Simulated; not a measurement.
# AuIn2, PBE with spin-orbit coupling: a self-consistent calculation at fixed positions

Program: an electronic-structure code (development build), plane waves with its own PAW datasets. The cell matches entry 9009001 of the Crystallography Open Database, at 0.976 times its volume per atom.

## Input

Lengths are in Å, energies in eV and positions fractional. Keys for the starting density, mixing and convergence are left out.

```yaml
crystal:
  lattice:
    - [0.0, 3.224212, 3.224212]
    - [3.224212, 0.0, 3.224212]
    - [3.224212, 3.224212, 0.0]
  atoms:
    - { symbol: Au, position: [0.0, 0.0, 0.0] }
    - { symbol: In, position: [0.25, 0.25, 0.25] }
    - { symbol: In, position: [0.75, 0.75, 0.75] }
kpoints:
  mp_grid: { grid: [5, 5, 5], shift: [0.0, 0.0, 0.0] }
magnetization:
  noncollinear: true
  spin_orbit: true
scf:
  occupations: { method: fermi_dirac }
hamiltonian:
  pseudopotentials: { kind: paw_fr }
  xc: pbe
basis:
  ecutwfc: 420
```

## Result

- Free energy: -24386.9637 eV per cell, -8128.9879 eV per atom (its zero depends on the PAW datasets)
- Energy extrapolated to zero smearing: -24386.9415 eV per cell
- Valence electrons: 45
- k-points at the start of the run: 10
- Spin: spinor wavefunctions, with every site's spin moment under 0.01 μB

Electrons near each atom are the smooth valence density's integral over a sphere (radii in Å: Au 1.40, In 1.40). The spheres may overlap, only waves up to 11 Å⁻¹ are summed, and the values aren't ionic charges.

| Atom | Electrons |
|---|---|
| Au 1 | 18.03 |
| In 2 | 11.52 |
| In 3 | 11.52 |

Long-wave Fourier components of the smooth valence density, as its integral over the cell times exp(-iG·r), in electrons:

| h k l | d, Å | Re | Im |
|---|---|---|---|
| 0 1 0 | 3.723 | 13.7 | 0.00 |
| 1 0 0 | 3.723 | 13.7 | 0.00 |
| 1 1 1 | 3.723 | 13.7 | 0.00 |
| 0 0 1 | 3.723 | 13.7 | 0.00 |
| 0 1 1 | 3.224 | -3.61 | 0.00 |
| 1 0 1 | 3.224 | -3.61 | 0.00 |
| 1 1 0 | 3.224 | -3.61 | 0.00 |
| 0 1 -1 | 2.280 | 19.8 | 0.00 |
| 1 0 -1 | 2.280 | 19.8 | 0.00 |
| 1 2 1 | 2.280 | 19.8 | 0.00 |
| 1 -1 0 | 2.280 | 19.8 | 0.00 |
| 2 1 1 | 2.280 | 19.8 | 0.00 |
| 1 1 2 | 2.280 | 19.8 | 0.00 |
| 0 2 1 | 1.944 | 6.59 | 0.00 |

This state isn't known to be the ground state.
